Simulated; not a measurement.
# Ni2C2O6, PBEsol +U: a self-consistent calculation at fixed positions

Program: an electronic-structure code (development build), plane waves with its own PAW datasets. The cell is a known structure type with other elements put in, at an estimated volume. It was generated, and needn't be a real material.

## Input

Lengths are in Å, energies in eV and positions fractional. Keys for the starting density, mixing and convergence are left out.

```yaml
crystal:
  lattice:
    - [2.19914739, 3.80903236, 0.0]
    - [-2.19914739, 3.80903236, 0.0]
    - [-2.19914739, 1.26967441, 4.29052822]
  symmetry: { detect: false, time_reversal: true }
  atoms:
    - { symbol: Ni, position: [0.0, 0.0, 0.0], spin: 2.0 }
    - { symbol: Ni, position: [0.5, 0.0, 0.5], spin: 2.0 }
    - { symbol: C, position: [0.25, 0.5, 0.75] }
    - { symbol: C, position: [0.75, 0.5, 0.25] }
    - { symbol: O, position: [0.5384, 0.2116, 0.75] }
    - { symbol: O, position: [0.25, 0.7884, 0.75] }
    - { symbol: O, position: [0.9616, 0.5, 0.75] }
    - { symbol: O, position: [0.4616, 0.7884, 0.25] }
    - { symbol: O, position: [0.75, 0.2116, 0.25] }
    - { symbol: O, position: [0.0384, 0.5, 0.25] }
kpoints:
  mp_grid: { grid: [5, 6, 4], shift: [0.0, 0.5, 0.5] }
magnetization:
  spin_polarized: true
scf:
  occupations: { method: fermi_dirac }
  lower_state_search: standard
hamiltonian:
  pseudopotentials: { kind: paw }
  xc: pbesol
  hubbard:
    projectors: all-electron-ortho-atomic
    sites: [{ species: Ni, l: d, u_eff: 3.78 }]
basis:
  ecutwfc: 420
```

## Result

- Free energy: -15461.1241 eV per cell, -1546.1124 eV per atom (its zero depends on the PAW datasets)
- Energy extrapolated to zero smearing: -15461.1241 eV per cell
- Valence electrons: 80
- k-points at the start of the run: 60
- Spin: collinear
- Total spin moment of the cell: about 0.0 μB

Electrons near each atom are the smooth valence density's integral over a sphere (radii in Å: Ni 1.38, C 1.06, O 0.95). The spheres may overlap, only waves up to 11 Å⁻¹ are summed, and the values aren't ionic charges. The spin moments are the program's own, from other spheres that don't overlap.

| Atom | Electrons | Spin moment, μB |
|---|---|---|
| Ni 1 | 18.85 | 1.57 |
| Ni 2 | 18.85 | -1.57 |
| C 3 | 6.20 | 0.00 |
| C 4 | 6.20 | 0.00 |
| O 5 | 6.09 | 0.00 |
| O 6 | 6.09 | 0.00 |
| O 7 | 6.09 | 0.00 |
| O 8 | 6.09 | 0.00 |
| O 9 | 6.09 | 0.00 |
| O 10 | 6.09 | 0.00 |

Long-wave Fourier components of the smooth valence density, as its integral over the cell times exp(-iG·r), in electrons:

| h k l | d, Å | Re | Im |
|---|---|---|---|
| 0 1 0 | 3.278 | 18.7 | 0.00 |
| 1 0 -1 | 3.278 | 18.7 | 0.00 |
| 1 1 1 | 3.278 | 18.7 | 0.00 |
| 1 1 -1 | 2.458 | 31.4 | 0.00 |
| 0 1 2 | 2.458 | 31.4 | 0.00 |
| 1 0 1 | 2.458 | 31.4 | 0.00 |
| 1 -1 -1 | 2.199 | 15.8 | 0.00 |
| 1 2 1 | 2.199 | 15.8 | 0.00 |
| 2 1 0 | 2.199 | 15.8 | 0.00 |
| 0 0 2 | 2.145 | -0.37 | 0.00 |
| 1 -1 0 | 1.957 | -14.2 | 0.00 |
| 1 -1 -2 | 1.957 | 14.2 | 0.00 |
| 1 2 0 | 1.957 | 14.2 | 0.00 |
| 2 1 -1 | 1.957 | -14.2 | 0.00 |

This state isn't known to be the ground state.
